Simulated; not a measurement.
# Ti2P2, PBE: a self-consistent calculation at fixed positions

Program: an electronic-structure code (development build), plane waves with its own PAW datasets. The cell is a known structure type with other elements put in, at an estimated volume. It was generated, and needn't be a real material.

## Input

Lengths are in Å, energies in eV and positions fractional. Keys for the starting density, mixing and convergence are left out.

```yaml
crystal:
  lattice:
    - [5.17771693, 2.58885846, 2.58885846]
    - [2.58885846, 5.17771693, 2.58885846]
    - [2.58885846, 2.58885846, 5.17771693]
  atoms:
    - { symbol: Ti, position: [0.0, 0.0, 0.0], spin: 1.0 }
    - { symbol: Ti, position: [0.5, 0.5, 0.5], spin: 1.0 }
    - { symbol: P, position: [0.25, 0.25, 0.25] }
    - { symbol: P, position: [0.75, 0.75, 0.75] }
kpoints:
  mp_grid: { grid: [6, 6, 6], shift: [0.5, 0.5, 0.5] }
magnetization:
  spin_polarized: true
scf:
  occupations: { method: gaussian, width: 0.0109 }
hamiltonian:
  pseudopotentials: { kind: paw }
  xc: pbe
basis:
  ecutwfc: 420
```

## Result

- Free energy: -6514.8833 eV per cell, -1628.7208 eV per atom (its zero depends on the PAW datasets)
- Energy extrapolated to zero smearing: -6514.8832 eV per cell
- Valence electrons: 34
- k-points at the start of the run: 28
- Spin: collinear
- Total spin moment of the cell: about 0.1 μB

Electrons near each atom are the smooth valence density's integral over a sphere (radii in Å: Ti 1.40, P 1.39). The spheres may overlap, only waves up to 11 Å⁻¹ are summed, and the values aren't ionic charges. The spin moments are the program's own, from other spheres that don't overlap.

| Atom | Electrons | Spin moment, μB |
|---|---|---|
| Ti 1 | 10.83 | 0.05 |
| Ti 2 | 10.83 | 0.05 |
| P 3 | 4.67 | 0.00 |
| P 4 | 4.67 | 0.00 |

Long-wave Fourier components of the smooth valence density, as the integral over the cell of the density times exp(-iG·r), in electrons:

| h k l | d, Å | Re | Im |
|---|---|---|---|
| 0 1 1 | 2.989 | 10.9 | 0.00 |
| 1 1 0 | 2.989 | 10.9 | 0.00 |
| 1 0 1 | 2.989 | 10.9 | 0.00 |
| 2 2 2 | 2.989 | 10.9 | 0.00 |
| 1 2 1 | 2.589 | 15.1 | 0.00 |
| 2 1 1 | 2.589 | 15.1 | 0.00 |
| 1 1 2 | 2.589 | 15.1 | 0.00 |
| 1 0 -1 | 1.831 | 8.72 | 0.00 |
| 0 1 -1 | 1.831 | 8.72 | 0.00 |
| 1 -1 0 | 1.831 | 8.72 | 0.00 |
| 3 2 3 | 1.831 | 8.73 | 0.00 |
| 3 3 2 | 1.831 | 8.73 | 0.00 |
| 2 3 3 | 1.831 | 8.73 | 0.00 |
| 0 0 2 | 1.561 | 6.92 | 0.00 |

This state isn't known to be the ground state.
